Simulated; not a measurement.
# Ba2O4Cl2Ge2, a composed functional: a self-consistent calculation at fixed positions

Program: an electronic-structure code (development build), plane waves with its own PAW datasets. The cell is a known structure type with other elements put in, then strained and with its atoms displaced. It was generated, and needn't be a real material.

## Input

Lengths are in Å, energies in eV and positions fractional. Keys for the starting density, mixing and convergence are left out.

```yaml
crystal:
  lattice:
    - [5.679263, 0.094114, -0.06104]
    - [2.736708, -5.997403, -0.161342]
    - [0.057544, -0.112773, -5.408979]
  atoms:
    - { symbol: Ba, position: [0.860722, 0.263133, 0.758299] }
    - { symbol: Ba, position: [0.120585, 0.748233, 0.245989] }
    - { symbol: O, position: [0.286504, 0.989374, 0.990242] }
    - { symbol: O, position: [0.718799, 0.007129, 0.504047] }
    - { symbol: O, position: [0.715421, 0.990834, 0.004511] }
    - { symbol: O, position: [0.282356, 0.002254, 0.501753] }
    - { symbol: Cl, position: [0.247614, 0.510327, 0.760506] }
    - { symbol: Cl, position: [0.769926, 0.480862, 0.252989] }
    - { symbol: Ge, position: [0.577549, 0.858831, 0.764162] }
    - { symbol: Ge, position: [0.423175, 0.139975, 0.253558] }
kpoints:
  mp_grid: { grid: [4, 3, 4], shift: [0.5, 0.5, 0.5] }
magnetization:
  spin_polarized: false
scf:
  occupations: { method: fermi_dirac }
  lower_state_search: "off"
hamiltonian:
  pseudopotentials: { kind: paw }
  xc: { exchange: r2scan, correlation: pbe }
basis:
  ecutwfc: 500
```

## Result

- Free energy: -24983.9125 eV per cell, -2498.3912 eV per atom (its zero depends on the PAW datasets)
- Energy extrapolated to zero smearing: -24983.8894 eV per cell
- Valence electrons: 86
- k-points at the start of the run: 24
- Spin: not polarised

Electrons near each atom are the smooth valence density's integral over a sphere (radii in Å: Ba 1.40, O 0.95, Cl 1.28, Ge 1.40). The spheres may overlap, only waves up to 11 Å⁻¹ are summed, and the values aren't ionic charges.

| Atom | Electrons |
|---|---|
| Ba 1 | 7.41 |
| Ba 2 | 7.43 |
| O 3 | 5.70 |
| O 4 | 5.68 |
| O 5 | 5.72 |
| O 6 | 5.68 |
| Cl 7 | 6.28 |
| Cl 8 | 6.29 |
| Ge 9 | 13.17 |
| Ge 10 | 13.04 |

Long-wave Fourier components of the smooth valence density, as its integral over the cell times exp(-iG·r), in electrons:

| h k l | d, Å | Re | Im |
|---|---|---|---|
| 0 1 0 | 6.038 | 25.8 | 0.13 |
| 0 0 1 | 5.404 | 1.58 | 0.32 |
| 1 0 0 | 5.206 | -15.7 | 0.53 |
| 1 1 0 | 5.070 | -16.8 | 0.11 |
| 0 1 1 | 4.116 | -6.88 | 1.67 |
| 0 1 -1 | 3.943 | 7.40 | 1.87 |
| 1 1 1 | 3.770 | 5.69 | 0.10 |
| 1 0 1 | 3.753 | -8.02 | -0.67 |
| 1 0 -1 | 3.745 | 6.78 | 1.21 |
| 1 1 -1 | 3.629 | -6.98 | -0.73 |
| 1 -1 0 | 3.338 | -15.7 | -0.39 |
| 1 2 0 | 3.232 | -15.9 | -0.08 |
| 0 2 0 | 3.019 | 14.3 | 1.46 |
| 1 -1 -1 | 2.869 | 28.0 | 1.32 |

This state isn't known to be the ground state.
